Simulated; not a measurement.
# TeK2, PBE: a self-consistent calculation at fixed positions

Program: an electronic-structure code (development build), plane waves with its own PAW datasets. The cell is strained, with displaced atoms. It was generated, and needn't be a real material.

## Input

Lengths are in Å, energies in eV and positions fractional. Keys for the starting density, mixing and convergence are left out.

```yaml
crystal:
  lattice:
    - [0.002134, 4.088932, 4.02715]
    - [4.105736, -0.038101, 4.067385]
    - [4.183349, 4.206781, -0.115714]
  atoms:
    - { symbol: Te, position: [0.017609, 0.973678, 0.986687] }
    - { symbol: K, position: [0.25914, 0.263297, 0.243701] }
    - { symbol: K, position: [0.795038, 0.735152, 0.710486] }
kpoints:
  mp_grid: { grid: [4, 4, 4], shift: [0.5, 0.5, 0.0] }
magnetization:
  spin_polarized: false
scf:
  occupations: { method: cold, width: 0.0427 }
  lower_state_search: "off"
hamiltonian:
  pseudopotentials: { kind: paw }
  xc: pbe
basis:
  ecutwfc: 420
```

## Result

- Free energy: -10058.5883 eV per cell, -3352.8628 eV per atom (its zero depends on the PAW datasets)
- Energy extrapolated to zero smearing: -10058.5883 eV per cell
- Valence electrons: 34
- k-points at the start of the run: 32
- Spin: not polarised

Electrons near each atom are the smooth valence density's integral over a sphere (radii in Å: Te 1.40, K 1.40). The spheres may overlap, only waves up to 11 Å⁻¹ are summed, and the values aren't ionic charges.

| Atom | Electrons |
|---|---|
| Te 1 | 14.14 |
| K 2 | 7.82 |
| K 3 | 7.82 |

Long-wave Fourier components of the smooth valence density, as its integral over the cell times exp(-iG·r), in electrons:

| h k l | d, Å | Re | Im |
|---|---|---|---|
| 0 0 1 | 4.898 | 11.7 | 0.89 |
| 0 1 0 | 4.778 | 11.6 | 2.14 |
| 1 1 1 | 4.718 | 13.8 | 1.76 |
| 1 0 0 | 4.716 | 14.3 | -1.68 |
| 1 0 1 | 4.164 | -0.70 | 0.01 |
| 0 1 1 | 4.142 | -0.70 | 1.10 |
| 1 1 0 | 4.103 | -0.56 | 2.72 |
| 0 1 -1 | 2.979 | 19.2 | -0.63 |
| 1 1 2 | 2.965 | 18.8 | 3.23 |
| 1 0 -1 | 2.941 | 18.2 | -4.76 |
| 1 -1 0 | 2.910 | 18.2 | -4.15 |
| 1 2 1 | 2.889 | 18.2 | 2.54 |
| 2 1 1 | 2.869 | 18.5 | -1.60 |
| 1 0 2 | 2.550 | 8.69 | 0.54 |

This state isn't known to be the ground state.
